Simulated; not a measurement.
# YbGe2Al2, PBE +U with spin-orbit coupling: a self-consistent calculation at fixed positions

Program: an electronic-structure code (development build), plane waves with its own PAW datasets. The cell matches entry 1519095 of the Crystallography Open Database, at 0.973 times its volume per atom.

## Input

Lengths are in Å, energies in eV and positions fractional. Keys for the starting density, mixing and convergence are left out.

```yaml
crystal:
  lattice:
    - [2.07057, 3.586332, 0.0]
    - [-2.07057, 3.586332, 0.0]
    - [0.0, 0.0, 7.004957]
  atoms:
    - { symbol: Yb, position: [0.0, 0.0, 0.0] }
    - { symbol: Ge, position: [0.33333, 0.33334, 0.2585] }
    - { symbol: Ge, position: [0.66667, 0.66666, 0.7415] }
    - { symbol: Al, position: [0.33333, 0.33334, 0.6323] }
    - { symbol: Al, position: [0.66667, 0.66666, 0.3677] }
kpoints:
  mp_grid: { grid: [5, 5, 3], shift: [0.0, 0.0, 0.0] }
magnetization:
  noncollinear: true
  spin_orbit: true
scf:
  occupations: { method: fermi_dirac }
hamiltonian:
  pseudopotentials: { kind: paw_fr }
  xc: pbe
  hubbard:
    projectors: all-electron-ortho-atomic
    sites: [{ species: Yb, l: f, u_eff: 2.41 }]
basis:
  ecutwfc: 420
```

## Result

- Free energy: -23477.7932 eV per cell, -4695.5586 eV per atom (its zero depends on the PAW datasets)
- Energy extrapolated to zero smearing: -23477.7454 eV per cell
- Valence electrons: 58
- k-points at the start of the run: 12
- Spin: spinor wavefunctions, with every site's spin moment under 0.01 μB

Electrons near each atom are the smooth valence density's integral over a sphere (radii in Å: Yb 1.40, Ge 1.40, Al 1.40). The spheres may overlap, only waves up to 11 Å⁻¹ are summed, and the values aren't ionic charges.

| Atom | Electrons |
|---|---|
| Yb 1 | 22.06 |
| Ge 2 | 13.27 |
| Ge 3 | 13.27 |
| Al 4 | 2.23 |
| Al 5 | 2.23 |

Eigenvalues of the Hubbard occupation matrices (spin and orbital together):

- Yb 1 4f: 0.96 0.96 0.97 0.97 0.97 0.97 0.98 0.98 1.00 1.00 1.00 1.00 1.00 1.00

Long-wave Fourier components of the smooth valence density, as its integral over the cell times exp(-iG·r), in electrons:

| h k l | d, Å | Re | Im |
|---|---|---|---|
| 0 0 1 | 7.005 | 17.6 | 0.00 |
| 0 1 0 | 3.586 | 6.46 | 0.00 |
| 1 0 0 | 3.586 | 6.46 | 0.00 |
| 1 1 0 | 3.586 | 6.46 | 0.00 |
| 0 0 2 | 3.502 | -3.36 | 0.00 |
| 0 1 1 | 3.192 | 1.35 | 0.00 |
| 0 1 -1 | 3.192 | 34.6 | 0.00 |
| 1 0 1 | 3.192 | 1.35 | 0.00 |
| 1 0 -1 | 3.192 | 34.6 | 0.00 |
| 1 1 1 | 3.192 | 34.6 | 0.00 |
| 1 1 -1 | 3.192 | 1.35 | 0.00 |
| 0 1 2 | 2.506 | 24.6 | 0.00 |
| 0 1 -2 | 2.506 | 21.8 | 0.00 |
| 1 0 2 | 2.506 | 24.6 | 0.00 |

This state isn't known to be the ground state.
